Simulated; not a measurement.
# S6Ag2Cl2Zr4, a composed functional: a self-consistent calculation at fixed positions

Program: an electronic-structure code (development build), plane waves with its own PAW datasets. The cell is a known structure type with other elements put in, at an estimated volume. It was generated, and needn't be a real material.

## Input

Lengths are in Å, energies in eV and positions fractional. Keys for the starting density, mixing and convergence are left out.

```yaml
crystal:
  lattice:
    - [7.258663, 0.0, 0.0]
    - [0.0, 3.738235, 0.0]
    - [-2.308124, 0.0, 9.856218]
  atoms:
    - { symbol: S, position: [0.04252, 0.25, 0.14656] }
    - { symbol: S, position: [0.95748, 0.75, 0.85344] }
    - { symbol: Ag, position: [0.05921, 0.25, 0.40581] }
    - { symbol: Ag, position: [0.94079, 0.75, 0.59419] }
    - { symbol: S, position: [0.6827, 0.25, 0.58521] }
    - { symbol: S, position: [0.3173, 0.75, 0.41479] }
    - { symbol: S, position: [0.1993, 0.25, 0.66085] }
    - { symbol: S, position: [0.8007, 0.75, 0.33915] }
    - { symbol: Cl, position: [0.59583, 0.25, 0.8966] }
    - { symbol: Cl, position: [0.40417, 0.75, 0.1034] }
    - { symbol: Zr, position: [0.53801, 0.25, 0.34548] }
    - { symbol: Zr, position: [0.46199, 0.75, 0.65452] }
    - { symbol: Zr, position: [0.18535, 0.25, 0.9271] }
    - { symbol: Zr, position: [0.81465, 0.75, 0.0729] }
kpoints:
  mp_grid: { grid: [3, 5, 2], shift: [0.0, 0.0, 0.5] }
magnetization:
  spin_polarized: false
scf:
  occupations: { method: fermi_dirac }
  lower_state_search: "off"
hamiltonian:
  pseudopotentials: { kind: paw }
  xc: { exchange: { rpbe: 0.83, pbe: 0.17 }, correlation: pbe }
basis:
  ecutwfc: 420
```

## Result

- Free energy: -39560.4076 eV per cell, -2825.7434 eV per atom (its zero depends on the PAW datasets)
- Energy extrapolated to zero smearing: -39560.2804 eV per cell
- Valence electrons: 136
- k-points at the start of the run: 9
- Spin: not polarised

Electrons near each atom are the smooth valence density's integral over a sphere (radii in Å: S 1.32, Ag 1.40, Cl 1.28, Zr 1.40). The spheres may overlap, only waves up to 11 Å⁻¹ are summed, and the values aren't ionic charges.

| Atom | Electrons |
|---|---|
| S 1 | 5.52 |
| S 2 | 5.52 |
| Ag 3 | 18.14 |
| Ag 4 | 18.14 |
| S 5 | 5.55 |
| S 6 | 5.55 |
| S 7 | 5.49 |
| S 8 | 5.49 |
| Cl 9 | 6.26 |
| Cl 10 | 6.26 |
| Zr 11 | 9.98 |
| Zr 12 | 9.98 |
| Zr 13 | 9.97 |
| Zr 14 | 9.97 |

Long-wave Fourier components of the smooth valence density, as its integral over the cell times exp(-iG·r), in electrons:

| h k l | d, Å | Re | Im |
|---|---|---|---|
| 0 0 1 | 9.856 | -21.2 | 0.00 |
| 1 0 0 | 7.067 | 19.8 | 0.00 |
| 1 0 -1 | 6.486 | -10.9 | 0.00 |
| 1 0 1 | 5.209 | -7.09 | 0.00 |
| 0 0 2 | 4.928 | 17.5 | 0.00 |
| 1 0 -2 | 4.559 | 2.72 | 0.00 |
| 1 0 2 | 3.669 | 22.3 | 0.00 |
| 2 0 -1 | 3.597 | -16.7 | 0.00 |
| 2 0 0 | 3.534 | 22.3 | 0.00 |
| 0 1 1 | 3.495 | -12.0 | 0.00 |
| 0 1 -1 | 3.495 | 12.0 | 0.00 |
| 1 1 0 | 3.304 | -15.8 | 0.00 |
| 1 -1 0 | 3.304 | 15.8 | 0.00 |
| 0 0 3 | 3.285 | 18.2 | 0.00 |

This state isn't known to be the ground state.
